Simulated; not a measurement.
# Pr2As3Zn6, revPBE: a self-consistent calculation at fixed positions

Program: an electronic-structure code (development build), plane waves with its own PAW datasets. The cell is a known structure type with other elements put in, at an estimated volume. It was generated, and needn't be a real material.

## Input

Lengths are in Å, energies in eV and positions fractional. Keys for the starting density, mixing and convergence are left out.

```yaml
crystal:
  lattice:
    - [7.736419, 0.0, 0.0]
    - [-3.86821, 6.699938, 0.0]
    - [0.0, 0.0, 4.14237]
  atoms:
    - { symbol: Pr, position: [0.3333, 0.6667, 0.0] }
    - { symbol: Pr, position: [0.6667, 0.3333, 0.0] }
    - { symbol: As, position: [0.381, 0.0, 0.5] }
    - { symbol: As, position: [0.619, 0.619, 0.5] }
    - { symbol: As, position: [0.0, 0.381, 0.5] }
    - { symbol: Zn, position: [0.7096, 0.0, 0.5] }
    - { symbol: Zn, position: [0.2904, 0.2904, 0.5] }
    - { symbol: Zn, position: [0.0, 0.7096, 0.5] }
    - { symbol: Zn, position: [0.1888, 0.0, 0.0] }
    - { symbol: Zn, position: [0.8112, 0.8112, 0.0] }
    - { symbol: Zn, position: [0.0, 0.1888, 0.0] }
kpoints:
  mp_grid: { grid: [3, 3, 4], shift: [0.0, 0.0, 0.0] }
magnetization:
  spin_polarized: false
scf:
  occupations: { method: fermi_dirac }
  lower_state_search: "off"
hamiltonian:
  pseudopotentials: { kind: paw }
  xc: revpbe
basis:
  ecutwfc: 420
```

## Result

- Free energy: -48405.1320 eV per cell, -4400.4665 eV per atom (its zero depends on the PAW datasets)
- Energy extrapolated to zero smearing: -48404.6339 eV per cell
- Valence electrons: 143
- k-points at the start of the run: 12
- Spin: not polarised

Electrons near each atom are the smooth valence density's integral over a sphere (radii in Å: Pr 1.40, As 1.40, Zn 1.40). The spheres may overlap, only waves up to 11 Å⁻¹ are summed, and the values aren't ionic charges.

| Atom | Electrons |
|---|---|
| Pr 1 | 10.41 |
| Pr 2 | 10.41 |
| As 3 | 14.25 |
| As 4 | 14.25 |
| As 5 | 14.25 |
| Zn 6 | 11.20 |
| Zn 7 | 11.20 |
| Zn 8 | 11.20 |
| Zn 9 | 11.39 |
| Zn 10 | 11.39 |
| Zn 11 | 11.39 |

Long-wave Fourier components of the smooth valence density, as its integral over the cell times exp(-iG·r), in electrons:

| h k l | d, Å | Re | Im |
|---|---|---|---|
| 0 1 0 | 6.700 | 7.72 | 0.00 |
| 1 0 0 | 6.700 | 7.72 | 0.00 |
| 1 -1 0 | 6.700 | 7.70 | 0.00 |
| 0 0 1 | 4.142 | -19.7 | 0.00 |
| 1 1 0 | 3.868 | -13.8 | -15.3 |
| 1 -2 0 | 3.868 | -13.8 | -15.3 |
| 2 -1 0 | 3.868 | -13.8 | 15.3 |
| 0 1 1 | 3.523 | 9.84 | 0.00 |
| 0 1 -1 | 3.523 | 9.84 | 0.00 |
| 1 0 1 | 3.523 | 9.84 | 0.00 |
| 1 0 -1 | 3.523 | 9.84 | 0.00 |
| 1 -1 1 | 3.523 | 9.83 | 0.00 |
| 1 -1 -1 | 3.523 | 9.83 | 0.00 |
| 0 2 0 | 3.350 | -4.54 | 0.00 |

This state isn't known to be the ground state.
